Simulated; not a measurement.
# KTiSi2O6, RPBE: a self-consistent calculation at fixed positions

Program: an electronic-structure code (development build), plane waves with its own PAW datasets. The cell is a known structure type with other elements put in, then strained and with its atoms displaced. It was generated, and needn't be a real material.

## Input

Lengths are in Å, energies in eV and positions fractional. Keys for the starting density, mixing and convergence are left out.

```yaml
crystal:
  lattice:
    - [2.552567, 4.481762, 0.02505]
    - [-2.550661, 4.480661, -0.007447]
    - [-2.515946, 1.504239, 5.713472]
  atoms:
    - { symbol: K, position: [0.990695, 0.01016, 0.003943] }
    - { symbol: Ti, position: [0.495414, 0.997923, 0.507549] }
    - { symbol: Si, position: [0.777342, 0.459081, 0.310436] }
    - { symbol: Si, position: [0.231074, 0.54364, 0.685856] }
    - { symbol: O, position: [0.082565, 0.284427, 0.298573] }
    - { symbol: O, position: [0.644185, 0.790932, 0.281253] }
    - { symbol: O, position: [0.58867, 0.345295, 0.278977] }
    - { symbol: O, position: [0.912707, 0.720371, 0.704838] }
    - { symbol: O, position: [0.373657, 0.210309, 0.713402] }
    - { symbol: O, position: [0.424413, 0.654339, 0.707066] }
kpoints:
  mp_grid: { grid: [4, 5, 3], shift: [0.5, 0.0, 0.0] }
magnetization:
  spin_polarized: false
scf:
  occupations: { method: fermi_dirac }
  lower_state_search: "off"
hamiltonian:
  pseudopotentials: { kind: paw }
  xc: rpbe
basis:
  ecutwfc: 420
```

## Result

- Free energy: -8741.0540 eV per cell, -874.1054 eV per atom (its zero depends on the PAW datasets)
- Energy extrapolated to zero smearing: -8740.9437 eV per cell
- Valence electrons: 65
- k-points at the start of the run: 30
- Spin: not polarised

Electrons near each atom are the smooth valence density's integral over a sphere (radii in Å: K 1.40, Ti 1.40, Si 1.40, O 0.95). The spheres may overlap, only waves up to 11 Å⁻¹ are summed, and the values aren't ionic charges.

| Atom | Electrons |
|---|---|
| K 1 | 7.83 |
| Ti 2 | 11.79 |
| Si 3 | 9.89 |
| Si 4 | 9.45 |
| O 5 | 6.08 |
| O 6 | 6.03 |
| O 7 | 6.01 |
| O 8 | 6.01 |
| O 9 | 6.05 |
| O 10 | 6.05 |

Long-wave Fourier components of the smooth valence density, as its integral over the cell times exp(-iG·r), in electrons:

| h k l | d, Å | Re | Im |
|---|---|---|---|
| 0 0 1 | 5.726 | -12.9 | 0.08 |
| 1 1 0 | 4.332 | -9.16 | -0.24 |
| 1 0 0 | 4.308 | -9.13 | 1.06 |
| 0 1 1 | 4.284 | -9.13 | -0.20 |
| 1 1 1 | 3.979 | 5.90 | 0.02 |
| 0 1 0 | 3.954 | 6.15 | -0.25 |
| 1 0 -1 | 3.921 | 4.73 | 2.03 |
| 1 0 1 | 3.105 | 22.2 | -0.32 |
| 1 1 -1 | 3.095 | 23.0 | 0.80 |
| 0 1 2 | 3.071 | 23.2 | -0.84 |
| 0 0 2 | 2.863 | -13.2 | -1.74 |
| 1 1 2 | 2.732 | 7.27 | -0.72 |
| 0 1 -1 | 2.728 | 6.89 | -0.82 |
| 1 0 -2 | 2.700 | 6.57 | -2.52 |

This state isn't known to be the ground state.
